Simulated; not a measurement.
# Hf2, PBE: a self-consistent calculation at fixed positions

Program: an electronic-structure code (development build), plane waves with its own PAW datasets. The system is an isolated atom, molecule or cluster in a periodic box.

## Input

Lengths are in Å, energies in eV and positions fractional. Keys for the starting density, mixing and convergence are left out.

```yaml
crystal:
  lattice:
    - [9.774989, 0.0, 0.0]
    - [0.0, 7.441426, 0.0]
    - [0.0, 0.0, 8.873567]
  atoms:
    - { symbol: Hf, position: [0.725229, 0.872348, 0.095884] }
    - { symbol: Hf, position: [0.336775, 0.773408, 0.051244] }
kpoints:
  mp_grid: { grid: [1, 1, 1], shift: [0.0, 0.0, 0.0] }
magnetization:
  spin_polarized: false
scf:
  occupations: { method: fermi_dirac }
  lower_state_search: "off"
hamiltonian:
  pseudopotentials: { kind: paw }
  xc: pbe
basis:
  ecutwfc: 420
```

## Result

- Free energy: -31430.2840 eV per cell, -15715.1420 eV per atom (its zero depends on the PAW datasets)
- Energy extrapolated to zero smearing: -31429.9465 eV per cell
- Valence electrons: 52
- k-points at the start of the run: 1
- Spin: not polarised

Electrons near each atom are the smooth valence density's integral over a sphere (radii in Å: Hf 1.40). The spheres may overlap, only waves up to 11 Å⁻¹ are summed, and the values aren't ionic charges.

| Atom | Electrons |
|---|---|
| Hf 1 | 23.62 |
| Hf 2 | 23.62 |

Long-wave Fourier components of the smooth valence density, as its integral over the cell times exp(-iG·r), in electrons:

| h k l | d, Å | Re | Im |
|---|---|---|---|
| 1 0 0 | 9.775 | -16.8 | 3.32 |
| 0 0 1 | 8.874 | 43.3 | -21.6 |
| 0 1 0 | 7.441 | 20.1 | 40.7 |
| 1 0 1 | 6.570 | -7.84 | 6.04 |
| 1 0 -1 | 6.570 | -21.4 | -5.85 |
| 1 1 0 | 5.921 | -1.21 | -1.58 |
| 1 -1 0 | 5.921 | -7.32 | 27.2 |
| 0 1 1 | 5.702 | 32.4 | 24.7 |
| 0 1 -1 | 5.702 | -0.19 | 44.6 |
| 1 1 1 | 4.925 | 3.76 | 1.84 |
| 1 1 -1 | 4.925 | -1.50 | -7.78 |
| 1 -1 1 | 4.925 | 4.30 | 21.3 |
| 1 -1 -1 | 4.925 | -20.8 | 23.4 |
| 2 0 0 | 4.888 | -30.5 | 12.5 |

This state isn't known to be the ground state.
